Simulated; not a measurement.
# FeI2, PBE: a self-consistent calculation at fixed positions

Program: an electronic-structure code (development build), plane waves with its own PAW datasets. The cell is strained, with displaced atoms. It was generated, and needn't be a real material.

## Input

Lengths are in Å, energies in eV and positions fractional. Keys for the starting density, mixing and convergence are left out.

```yaml
crystal:
  lattice:
    - [2.091765, 3.579223, 0.013733]
    - [-1.959949, 3.503119, 0.070642]
    - [-0.095083, 0.081391, 6.788259]
  atoms:
    - { symbol: Fe, position: [0.993222, 0.982124, 0.021729] }
    - { symbol: I, position: [0.376546, 0.316475, 0.263529] }
    - { symbol: I, position: [0.667518, 0.691066, 0.767431] }
kpoints:
  mp_grid: { grid: [5, 5, 3], shift: [0.0, 0.5, 0.0] }
magnetization:
  spin_polarized: false
scf:
  occupations: { method: fermi_dirac, width: 0.1414 }
  lower_state_search: "off"
hamiltonian:
  pseudopotentials: { kind: paw }
  xc: pbe
basis:
  ecutwfc: 420
```

## Result

- Free energy: -19505.2987 eV per cell, -6501.7662 eV per atom (its zero depends on the PAW datasets)
- Energy extrapolated to zero smearing: -19505.1207 eV per cell
- Valence electrons: 50
- k-points at the start of the run: 38
- Spin: not polarised

Electrons near each atom are the smooth valence density's integral over a sphere (radii in Å: Fe 1.40, I 1.40). The spheres may overlap, only waves up to 11 Å⁻¹ are summed, and the values aren't ionic charges.

| Atom | Electrons |
|---|---|
| Fe 1 | 15.11 |
| I 2 | 15.03 |
| I 3 | 15.02 |

Long-wave Fourier components of the smooth valence density, as its integral over the cell times exp(-iG·r), in electrons:

| h k l | d, Å | Re | Im |
|---|---|---|---|
| 0 0 1 | 6.785 | 15.0 | -2.04 |
| 1 0 0 | 3.573 | -1.53 | 2.48 |
| 1 1 0 | 3.538 | 0.99 | 3.76 |
| 0 1 0 | 3.458 | 3.51 | 1.58 |
| 0 0 2 | 3.392 | -10.1 | 1.01 |
| 1 0 -1 | 3.178 | 28.1 | 1.43 |
| 1 1 1 | 3.170 | 29.3 | -4.43 |
| 1 0 1 | 3.145 | -4.69 | 2.85 |
| 0 1 1 | 3.128 | -7.60 | 2.07 |
| 1 1 -1 | 3.106 | -7.02 | 4.57 |
| 0 1 -1 | 3.036 | 29.7 | 4.22 |
| 1 1 2 | 2.480 | 18.1 | -4.18 |
| 1 0 -2 | 2.476 | 20.0 | 3.75 |
| 0 1 2 | 2.467 | 15.8 | -2.91 |

This state isn't known to be the ground state.
